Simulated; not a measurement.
# In6Ni6Y2, LDA: a self-consistent calculation at fixed positions

Program: an electronic-structure code (development build), plane waves with its own PAW datasets. The cell is a known structure type with other elements put in, at an estimated volume. It was generated, and needn't be a real material.

## Input

Lengths are in Å, energies in eV and positions fractional. Keys for the starting density, mixing and convergence are left out.

```yaml
crystal:
  lattice:
    - [0.0, 4.373865, 0.0]
    - [4.373865, 0.0, 0.0]
    - [2.186933, 2.186933, -13.520481]
  atoms:
    - { symbol: In, position: [0.0, 0.0, 0.0] }
    - { symbol: Ni, position: [0.5553, 0.0553, 0.8894] }
    - { symbol: Ni, position: [0.0553, 0.5553, 0.8894] }
    - { symbol: Ni, position: [0.4447, 0.9447, 0.1106] }
    - { symbol: Ni, position: [0.9447, 0.4447, 0.1106] }
    - { symbol: In, position: [0.75, 0.25, 0.5] }
    - { symbol: In, position: [0.25, 0.75, 0.5] }
    - { symbol: In, position: [0.1063, 0.1063, 0.7874] }
    - { symbol: In, position: [0.8937, 0.8937, 0.2126] }
    - { symbol: Ni, position: [0.1999, 0.1999, 0.6002] }
    - { symbol: Ni, position: [0.8001, 0.8001, 0.3998] }
    - { symbol: "Y", position: [0.3465, 0.3465, 0.307] }
    - { symbol: "Y", position: [0.6535, 0.6535, 0.693] }
    - { symbol: In, position: [0.5, 0.5, 0.0] }
kpoints:
  mp_grid: { grid: [4, 4, 2], shift: [0.0, 0.0, 0.0] }
magnetization:
  spin_polarized: false
scf:
  occupations: { method: fermi_dirac, width: 0.0174 }
  lower_state_search: "off"
hamiltonian:
  pseudopotentials: { kind: paw }
  xc: lda
basis:
  ecutwfc: 420
```

## Result

- Free energy: -74877.6443 eV per cell, -5348.4032 eV per atom (its zero depends on the PAW datasets)
- Energy extrapolated to zero smearing: -74877.6428 eV per cell
- Valence electrons: 208
- k-points at the start of the run: 14
- Spin: not polarised

Electrons near each atom are the smooth valence density's integral over a sphere (radii in Å: In 1.40, Ni 1.38, Y 1.40). The spheres may overlap, only waves up to 11 Å⁻¹ are summed, and the values aren't ionic charges.

| Atom | Electrons |
|---|---|
| In 1 | 11.82 |
| Ni 2 | 17.67 |
| Ni 3 | 17.67 |
| Ni 4 | 17.67 |
| Ni 5 | 17.67 |
| In 6 | 11.72 |
| In 7 | 11.72 |
| In 8 | 11.80 |
| In 9 | 11.80 |
| Ni 10 | 17.72 |
| Ni 11 | 17.72 |
| Y 12 | 8.69 |
| Y 13 | 8.69 |
| In 14 | 11.71 |

Long-wave Fourier components of the smooth valence density, as its integral over the cell times exp(-iG·r), in electrons:

| h k l | d, Å | Re | Im |
|---|---|---|---|
| 0 0 1 | 13.521 | 24.3 | 0.00 |
| 0 0 2 | 6.760 | 34.1 | 0.00 |
| 0 0 3 | 4.507 | -21.0 | 0.00 |
| 0 1 0 | 4.318 | 16.7 | 0.00 |
| 0 1 1 | 4.318 | 16.7 | 0.00 |
| 1 0 0 | 4.318 | 16.7 | 0.00 |
| 1 0 1 | 4.318 | 16.7 | 0.00 |
| 0 1 2 | 3.935 | -19.4 | 0.00 |
| 1 0 2 | 3.935 | -19.4 | 0.00 |
| 1 0 -1 | 3.935 | -19.4 | 0.00 |
| 0 1 -1 | 3.935 | -19.4 | 0.00 |
| 0 1 3 | 3.401 | 11.2 | 0.00 |
| 1 0 3 | 3.401 | 11.2 | 0.00 |
| 0 1 -2 | 3.401 | 11.2 | 0.00 |

This state isn't known to be the ground state.
